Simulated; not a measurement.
# Cu2F4, a composed functional: a self-consistent calculation at fixed positions

Program: an electronic-structure code (development build), plane waves with its own PAW datasets. The cell is a known structure type with other elements put in, at an estimated volume. It was generated, and needn't be a real material.

## Input

Lengths are in Å, energies in eV and positions fractional. Keys for the starting density, mixing and convergence are left out.

```yaml
crystal:
  lattice:
    - [4.66210537, 0.0, 0.0]
    - [0.0, 4.8040597, 0.0]
    - [0.0, 0.0, 3.13795481]
  atoms:
    - { symbol: Cu, position: [0.0, 0.0, 0.0], spin: 1.0 }
    - { symbol: Cu, position: [0.5, 0.5, 0.5], spin: -1.0 }
    - { symbol: F, position: [0.275, 0.325, 0.0] }
    - { symbol: F, position: [0.725, 0.675, 0.0] }
    - { symbol: F, position: [0.775, 0.175, 0.5] }
    - { symbol: F, position: [0.225, 0.825, 0.5] }
kpoints:
  mp_grid: { grid: [4, 4, 6], shift: [0, 0, 0] }
magnetization:
  spin_polarized: true
scf:
  occupations: { method: fermi_dirac }
hamiltonian:
  pseudopotentials: { kind: paw }
  xc:
    exchange: pbe
    correlation: pbe
    exx: { coeff: 0.359, omega: 0.152 }
basis:
  ecutwfc: 420
```

## Result

- Free energy: -16479.9340 eV per cell, -2746.6557 eV per atom (its zero depends on the PAW datasets)
- Energy extrapolated to zero smearing: -16479.9340 eV per cell
- Valence electrons: 66
- k-points at the start of the run: 40
- Spin: collinear
- Total spin moment of the cell: about 0.0 μB

Electrons near each atom are the smooth valence density's integral over a sphere (radii in Å: Cu 1.40, F 0.96). The spheres may overlap, only waves up to 11 Å⁻¹ are summed, and the values aren't ionic charges. The spin moments are the program's own, from other spheres that don't overlap.

| Atom | Electrons | Spin moment, μB |
|---|---|---|
| Cu 1 | 18.41 | 0.89 |
| Cu 2 | 18.41 | -0.89 |
| F 3 | 6.79 | 0.02 |
| F 4 | 6.79 | 0.02 |
| F 5 | 6.79 | -0.02 |
| F 6 | 6.79 | -0.02 |

Long-wave Fourier components of the smooth valence density, as its integral over the cell times exp(-iG·r), in electrons:

| h k l | d, Å | Re | Im |
|---|---|---|---|
| 1 1 0 | 3.346 | 31.5 | 0.00 |
| 1 -1 0 | 3.346 | 31.5 | 0.00 |
| 0 1 1 | 2.627 | 17.7 | 0.00 |
| 0 1 -1 | 2.627 | 17.7 | 0.00 |
| 1 0 1 | 2.603 | 23.7 | 0.00 |
| 1 0 -1 | 2.603 | 23.7 | 0.00 |
| 0 2 0 | 2.402 | 14.6 | 0.00 |
| 2 0 0 | 2.331 | 7.64 | 0.00 |
| 1 1 1 | 2.289 | -16.1 | 0.00 |
| 1 1 -1 | 2.289 | -16.1 | 0.00 |
| 1 -1 1 | 2.289 | 16.1 | 0.00 |
| 1 -1 -1 | 2.289 | 16.1 | 0.00 |
| 1 2 0 | 2.135 | 13.9 | 0.00 |
| 1 -2 0 | 2.135 | -13.9 | 0.00 |

This state isn't known to be the ground state.
